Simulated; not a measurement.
# Sr4K2, r2SCAN: a self-consistent calculation at fixed positions

Program: an electronic-structure code (development build), plane waves with its own PAW datasets. The cell is a known structure type with other elements put in, then strained and with its atoms displaced. It was generated, and needn't be a real material.

## Input

Lengths are in Å, energies in eV and positions fractional. Keys for the starting density, mixing and convergence are left out.

```yaml
crystal:
  lattice:
    - [-0.019051, 5.292843, 0.01446]
    - [5.338108, -0.019051, 0.090014]
    - [2.502921, 2.611738, -9.260078]
  atoms:
    - { symbol: Sr, position: [0.498671, 0.985349, 0.005859] }
    - { symbol: Sr, position: [0.995589, 0.490506, 0.988661] }
    - { symbol: Sr, position: [0.314806, 0.325726, 0.349191] }
    - { symbol: Sr, position: [0.65541, 0.668318, 0.663491] }
    - { symbol: K, position: [0.135191, 0.12659, 0.729387] }
    - { symbol: K, position: [0.871142, 0.855986, 0.263406] }
kpoints:
  mp_grid: { grid: [4, 4, 2], shift: [0.0, 0.0, 0.0] }
magnetization:
  spin_polarized: false
scf:
  occupations: { method: fermi_dirac }
  lower_state_search: "off"
hamiltonian:
  pseudopotentials: { kind: paw }
  xc: r2scan
basis:
  ecutwfc: 500
```

## Result

- Free energy: -17302.6494 eV per cell, -2883.7749 eV per atom (its zero depends on the PAW datasets)
- Energy extrapolated to zero smearing: -17302.5290 eV per cell
- Valence electrons: 58
- k-points at the start of the run: 20
- Spin: not polarised

Electrons near each atom are the smooth valence density's integral over a sphere (radii in Å: Sr 1.40, K 1.40). The spheres may overlap, only waves up to 11 Å⁻¹ are summed, and the values aren't ionic charges.

| Atom | Electrons |
|---|---|
| Sr 1 | 8.05 |
| Sr 2 | 8.05 |
| Sr 3 | 7.96 |
| Sr 4 | 7.97 |
| K 5 | 7.91 |
| K 6 | 7.90 |

Long-wave Fourier components of the smooth valence density, as its integral over the cell times exp(-iG·r), in electrons:

| h k l | d, Å | Re | Im |
|---|---|---|---|
| 0 0 1 | 9.308 | 6.34 | 0.67 |
| 0 1 0 | 5.176 | 2.37 | 0.62 |
| 1 0 0 | 5.098 | 2.56 | -0.69 |
| 0 1 1 | 5.084 | 2.67 | 0.32 |
| 1 0 1 | 5.083 | 2.50 | 0.58 |
| 0 0 2 | 4.654 | -4.81 | 0.30 |
| 0 1 -1 | 4.115 | 1.95 | 1.23 |
| 1 0 -1 | 4.038 | 2.00 | 1.47 |
| 1 0 2 | 4.016 | 1.85 | 1.29 |
| 0 1 2 | 3.980 | 2.18 | -2.75 |
| 1 -1 0 | 3.771 | 11.7 | 0.62 |
| 1 1 1 | 3.744 | 11.7 | 0.25 |
| 1 -1 1 | 3.520 | -17.8 | 0.29 |
| 1 1 0 | 3.507 | -17.4 | -1.66 |

This state isn't known to be the ground state.
